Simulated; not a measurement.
# Cu4C4O12, PBE +U: a self-consistent calculation at fixed positions

Program: an electronic-structure code (development build), plane waves with its own PAW datasets. The cell is a known structure type with other elements put in, at an estimated volume. It was generated, and needn't be a real material.

## Input

Lengths are in Å, energies in eV and positions fractional. Keys for the starting density, mixing and convergence are left out.

```yaml
crystal:
  lattice:
    - [4.56492163, 7.90666916, 0.0]
    - [-2.28246081, 3.95333458, 0.0]
    - [-2.28246081, 1.31777518, 4.95826561]
  atoms:
    - { symbol: Cu, position: [0.0, 0.0, 0.0] }
    - { symbol: Cu, position: [0.5, 0.0, 0.0] }
    - { symbol: Cu, position: [0.25, 0.0, 0.5] }
    - { symbol: Cu, position: [0.75, 0.0, 0.5] }
    - { symbol: C, position: [0.125, 0.5, 0.75] }
    - { symbol: C, position: [0.625, 0.5, 0.75] }
    - { symbol: C, position: [0.375, 0.5, 0.25] }
    - { symbol: C, position: [0.875, 0.5, 0.25] }
    - { symbol: O, position: [0.26335, 0.2233, 0.75] }
    - { symbol: O, position: [0.76335, 0.2233, 0.75] }
    - { symbol: O, position: [0.125, 0.7767, 0.75] }
    - { symbol: O, position: [0.625, 0.7767, 0.75] }
    - { symbol: O, position: [0.48665, 0.5, 0.75] }
    - { symbol: O, position: [0.98665, 0.5, 0.75] }
    - { symbol: O, position: [0.23665, 0.7767, 0.25] }
    - { symbol: O, position: [0.73665, 0.7767, 0.25] }
    - { symbol: O, position: [0.375, 0.2233, 0.25] }
    - { symbol: O, position: [0.875, 0.2233, 0.25] }
    - { symbol: O, position: [0.01335, 0.5, 0.25] }
    - { symbol: O, position: [0.51335, 0.5, 0.25] }
kpoints:
  mp_grid: { grid: [3, 5, 4], shift: [0.5, 0.0, 0.0] }
magnetization:
  spin_polarized: true
scf:
  occupations: { method: fermi_dirac }
hamiltonian:
  pseudopotentials: { kind: paw }
  xc: pbe
  hubbard:
    projectors: all-electron-ortho-atomic
    sites: [{ species: Cu, l: d, u_eff: 2.2 }]
basis:
  ecutwfc: 420
```

## Result

- Free energy: -34301.0323 eV per cell, -1715.0516 eV per atom (its zero depends on the PAW datasets)
- Energy extrapolated to zero smearing: -34300.9166 eV per cell
- Valence electrons: 164
- k-points at the start of the run: 31 (the crystal's symmetry wasn't imposed)
- Spin: collinear
- Total spin moment of the cell: about 4.0 μB

Electrons near each atom are the smooth valence density's integral over a sphere (radii in Å: Cu 1.40, C 1.06, O 0.95). The spheres may overlap, only waves up to 11 Å⁻¹ are summed, and the values aren't ionic charges. The spin moments are the program's own, from other spheres that don't overlap.

| Atom | Electrons | Spin moment, μB |
|---|---|---|
| Cu 1 | 18.66 | 0.60 |
| Cu 2 | 18.66 | 0.60 |
| Cu 3 | 18.66 | 0.60 |
| Cu 4 | 18.66 | 0.60 |
| C 5 | 6.25 | 0.00 |
| C 6 | 6.25 | 0.00 |
| C 7 | 6.25 | 0.00 |
| C 8 | 6.25 | 0.00 |
| O 9 | 6.01 | 0.09 |
| O 10 | 6.01 | 0.09 |
| O 11 | 6.01 | 0.09 |
| O 12 | 6.01 | 0.09 |
| O 13 | 6.01 | 0.09 |
| O 14 | 6.01 | 0.09 |
| O 15 | 6.01 | 0.09 |
| O 16 | 6.01 | 0.09 |
| O 17 | 6.01 | 0.09 |
| O 18 | 6.01 | 0.09 |
| O 19 | 6.01 | 0.09 |
| O 20 | 6.01 | 0.09 |

Long-wave Fourier components of the smooth valence density, as the integral over the cell of the density times exp(-iG·r), in electrons:

| h k l | d, Å | Re | Im |
|---|---|---|---|
| 2 0 -1 | 3.491 | 39.2 | 0.00 |
| 0 1 0 | 3.491 | 39.2 | 0.00 |
| 2 1 1 | 3.491 | 39.2 | 0.00 |
| 2 1 -1 | 2.709 | 73.2 | 0.00 |
| 2 0 1 | 2.709 | 73.2 | 0.00 |
| 0 1 2 | 2.709 | 73.2 | 0.00 |
| 0 0 2 | 2.479 | -0.10 | 0.00 |
| 2 -1 -1 | 2.283 | 37.4 | 0.00 |
| 4 1 0 | 2.283 | 37.4 | 0.00 |
| 2 2 1 | 2.283 | 37.4 | 0.00 |
| 2 -1 0 | 2.073 | -29.3 | 0.00 |
| 2 -1 -2 | 2.073 | 29.3 | 0.00 |
| 4 1 -1 | 2.073 | -29.3 | 0.00 |
| 2 2 0 | 2.073 | 29.3 | 0.00 |

This state isn't known to be the ground state.
